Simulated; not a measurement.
# B2V3Tm, r2SCAN: a self-consistent calculation at fixed positions

Program: an electronic-structure code (development build), plane waves with its own PAW datasets. The cell is a known structure type with other elements put in, at an estimated volume. It was generated, and needn't be a real material.

## Input

Lengths are in Å, energies in eV and positions fractional. Keys for the starting density, mixing and convergence are left out.

```yaml
crystal:
  lattice:
    - [2.60192141, 4.50665711, 0.0]
    - [-2.60192141, 4.50665711, 0.0]
    - [0.0, 0.0, 3.2642286]
  atoms:
    - { symbol: B, position: [0.3333, 0.3334, 0.0] }
    - { symbol: B, position: [0.6666, 0.6667, 0.0] }
    - { symbol: V, position: [0.5, 0.5, 0.5] }
    - { symbol: V, position: [0.5, 0.0, 0.5] }
    - { symbol: V, position: [0.0, 0.5, 0.5] }
    - { symbol: Tm, position: [0.0, 0.0, 0.0] }
kpoints:
  mp_grid: { grid: [4, 4, 6], shift: [0.0, 0.0, 0.5] }
magnetization:
  spin_polarized: false
scf:
  occupations: { method: fermi_dirac }
  lower_state_search: standard
hamiltonian:
  pseudopotentials: { kind: paw }
  xc: r2scan
basis:
  ecutwfc: 500
```

## Result

- Free energy: -21987.6079 eV per cell, -3664.6013 eV per atom (its zero depends on the PAW datasets)
- Energy extrapolated to zero smearing: -21987.4189 eV per cell
- Valence electrons: 68
- k-points at the start of the run: 21
- Spin: not polarised

Electrons near each atom are the smooth valence density's integral over a sphere (radii in Å: B 1.15, V 1.40, Tm 1.40). The spheres may overlap, only waves up to 11 Å⁻¹ are summed, and the values aren't ionic charges.

| Atom | Electrons |
|---|---|
| B 1 | 3.05 |
| B 2 | 3.05 |
| V 3 | 12.66 |
| V 4 | 12.66 |
| V 5 | 12.66 |
| Tm 6 | 21.01 |

Long-wave Fourier components of the smooth valence density, as its integral over the cell times exp(-iG·r), in electrons:

| h k l | d, Å | Re | Im |
|---|---|---|---|
| 0 1 0 | 4.507 | 6.30 | 0.00 |
| 1 0 0 | 4.507 | 6.30 | 0.00 |
| 1 1 0 | 4.507 | 6.30 | 0.00 |
| 0 0 1 | 3.264 | -6.94 | 0.00 |
| 0 1 1 | 2.644 | 21.0 | 0.00 |
| 0 1 -1 | 2.644 | 21.0 | 0.00 |
| 1 0 1 | 2.644 | 21.0 | 0.00 |
| 1 0 -1 | 2.644 | 21.0 | 0.00 |
| 1 1 1 | 2.644 | 21.0 | 0.00 |
| 1 1 -1 | 2.644 | 21.0 | 0.00 |
| 1 -1 0 | 2.602 | 9.32 | 0.00 |
| 1 2 0 | 2.602 | 9.32 | 0.00 |
| 2 1 0 | 2.602 | 9.32 | 0.00 |
| 0 2 0 | 2.253 | 31.4 | 0.00 |

This state isn't known to be the ground state.
